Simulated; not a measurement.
# Cl6C2H2, a composed functional: a self-consistent calculation at fixed positions

Program: an electronic-structure code (development build), plane waves with its own PAW datasets. The cell is a known structure type with other elements put in, then strained and with its atoms displaced. It was generated, and needn't be a real material.

## Input

Lengths are in Å, energies in eV and positions fractional. Keys for the starting density, mixing and convergence are left out.

```yaml
crystal:
  lattice:
    - [6.007078, 0.078584, 0.039347]
    - [-2.935483, 4.910276, -0.074786]
    - [0.044578, -0.072098, 6.49402]
  atoms:
    - { symbol: Cl, position: [0.689117, 0.629086, 0.999672] }
    - { symbol: Cl, position: [0.054469, 0.688209, 0.497792] }
    - { symbol: Cl, position: [0.36694, 0.057051, 0.001397] }
    - { symbol: Cl, position: [0.298745, 0.363169, 0.499512] }
    - { symbol: Cl, position: [0.94153, 0.30535, 0.000381] }
    - { symbol: Cl, position: [0.630502, 0.93967, 0.500894] }
    - { symbol: C, position: [0.670531, 0.330551, 0.072707] }
    - { symbol: C, position: [0.333784, 0.669312, 0.577118] }
    - { symbol: H, position: [0.666827, 0.341252, 0.231061] }
    - { symbol: H, position: [0.329861, 0.664374, 0.728828] }
kpoints:
  mp_grid: { grid: [4, 4, 3], shift: [0.0, 0.0, 0.5] }
magnetization:
  spin_polarized: false
scf:
  occupations: { method: fermi_dirac }
  lower_state_search: "off"
hamiltonian:
  pseudopotentials: { kind: paw }
  xc: { exchange: pbe, correlation: lyp }
basis:
  ecutwfc: 420
```

## Result

- Free energy: -7019.4909 eV per cell, -701.9491 eV per atom (its zero depends on the PAW datasets)
- Energy extrapolated to zero smearing: -7019.4909 eV per cell
- Valence electrons: 52
- k-points at the start of the run: 26
- Spin: not polarised

Electrons near each atom are the smooth valence density's integral over a sphere (radii in Å: Cl 1.28, C 1.06, H 0.66). The spheres may overlap, only waves up to 11 Å⁻¹ are summed, and the values aren't ionic charges.

| Atom | Electrons |
|---|---|
| Cl 1 | 6.39 |
| Cl 2 | 6.29 |
| Cl 3 | 6.35 |
| Cl 4 | 6.41 |
| Cl 5 | 6.34 |
| Cl 6 | 6.35 |
| C 7 | 4.42 |
| C 8 | 4.44 |
| H 9 | 0.97 |
| H 10 | 1.03 |

Long-wave Fourier components of the smooth valence density, as its integral over the cell times exp(-iG·r), in electrons:

| h k l | d, Å | Re | Im |
|---|---|---|---|
| 0 0 1 | 6.492 | 0.03 | -0.04 |
| 1 0 0 | 5.196 | -4.75 | -0.05 |
| 1 -1 0 | 5.073 | -5.19 | 0.21 |
| 0 1 0 | 4.947 | -4.92 | -0.12 |
| 1 0 1 | 4.057 | 3.07 | 9.61 |
| 1 0 -1 | 4.056 | -3.66 | 9.82 |
| 1 -1 1 | 4.043 | -3.47 | -9.67 |
| 0 1 -1 | 3.978 | 3.43 | -9.59 |
| 1 -1 -1 | 3.953 | 3.48 | -9.55 |
| 0 1 1 | 3.893 | -3.32 | -9.41 |
| 0 0 2 | 3.246 | 24.0 | -4.44 |
| 2 -1 0 | 3.002 | -3.22 | -0.08 |
| 1 1 0 | 2.924 | -3.74 | -0.36 |
| 1 -2 0 | 2.858 | -3.49 | 0.14 |

This state isn't known to be the ground state.
